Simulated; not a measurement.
# YGa2Ru3, PBE: a self-consistent calculation at fixed positions

Program: an electronic-structure code (development build), plane waves with its own PAW datasets. The cell is a known structure type with other elements put in, then strained and with its atoms displaced. It was generated, and needn't be a real material.

## Input

Lengths are in Å, energies in eV and positions fractional. Keys for the starting density, mixing and convergence are left out.

```yaml
crystal:
  lattice:
    - [5.744235, 0.072528, -0.008631]
    - [-2.809307, 5.336669, -0.009007]
    - [-0.004768, -0.008499, 3.468259]
  atoms:
    - { symbol: "Y", position: [0.002375, 0.991932, 0.964898] }
    - { symbol: Ga, position: [0.382553, 0.667069, 0.998716] }
    - { symbol: Ga, position: [0.656975, 0.300479, 0.07934] }
    - { symbol: Ru, position: [0.490463, 0.980688, 0.532281] }
    - { symbol: Ru, position: [0.540139, 0.520341, 0.538673] }
    - { symbol: Ru, position: [0.054148, 0.54273, 0.472876] }
kpoints:
  mp_grid: { grid: [4, 4, 5], shift: [0.5, 0.5, 0.5] }
magnetization:
  spin_polarized: false
scf:
  occupations: { method: fermi_dirac, width: 0.013 }
  lower_state_search: "off"
hamiltonian:
  pseudopotentials: { kind: paw }
  xc: pbe
basis:
  ecutwfc: 420
```

## Result

- Free energy: -29050.4240 eV per cell, -4841.7373 eV per atom (its zero depends on the PAW datasets)
- Energy extrapolated to zero smearing: -29050.4215 eV per cell
- Valence electrons: 85
- k-points at the start of the run: 40
- Spin: not polarised

Electrons near each atom are the smooth valence density's integral over a sphere (radii in Å: Y 1.40, Ga 1.40, Ru 1.40). The spheres may overlap, only waves up to 11 Å⁻¹ are summed, and the values aren't ionic charges.

| Atom | Electrons |
|---|---|
| Y 1 | 8.72 |
| Ga 2 | 13.09 |
| Ga 3 | 12.61 |
| Ru 4 | 15.29 |
| Ru 5 | 15.37 |
| Ru 6 | 15.16 |

Long-wave Fourier components of the smooth valence density, as its integral over the cell times exp(-iG·r), in electrons:

| h k l | d, Å | Re | Im |
|---|---|---|---|
| 0 1 0 | 5.372 | -14.0 | 6.48 |
| 1 0 0 | 5.117 | -20.1 | -0.22 |
| 1 -1 0 | 5.014 | -14.6 | 1.75 |
| 0 0 1 | 3.468 | -7.70 | -0.30 |
| 1 1 0 | 3.072 | 14.2 | 0.08 |
| 1 -2 0 | 3.006 | 12.5 | -2.88 |
| 0 1 -1 | 2.920 | 11.1 | -7.81 |
| 0 1 1 | 2.907 | 2.48 | -0.59 |
| 1 0 -1 | 2.877 | 0.50 | 3.98 |
| 2 -1 0 | 2.872 | 13.0 | 0.87 |
| 1 0 1 | 2.865 | 5.74 | -0.34 |
| 1 -1 -1 | 2.853 | 10.3 | -3.50 |
| 1 -1 1 | 2.852 | 4.14 | 7.76 |
| 0 2 0 | 2.686 | 17.5 | -6.37 |

This state isn't known to be the ground state.
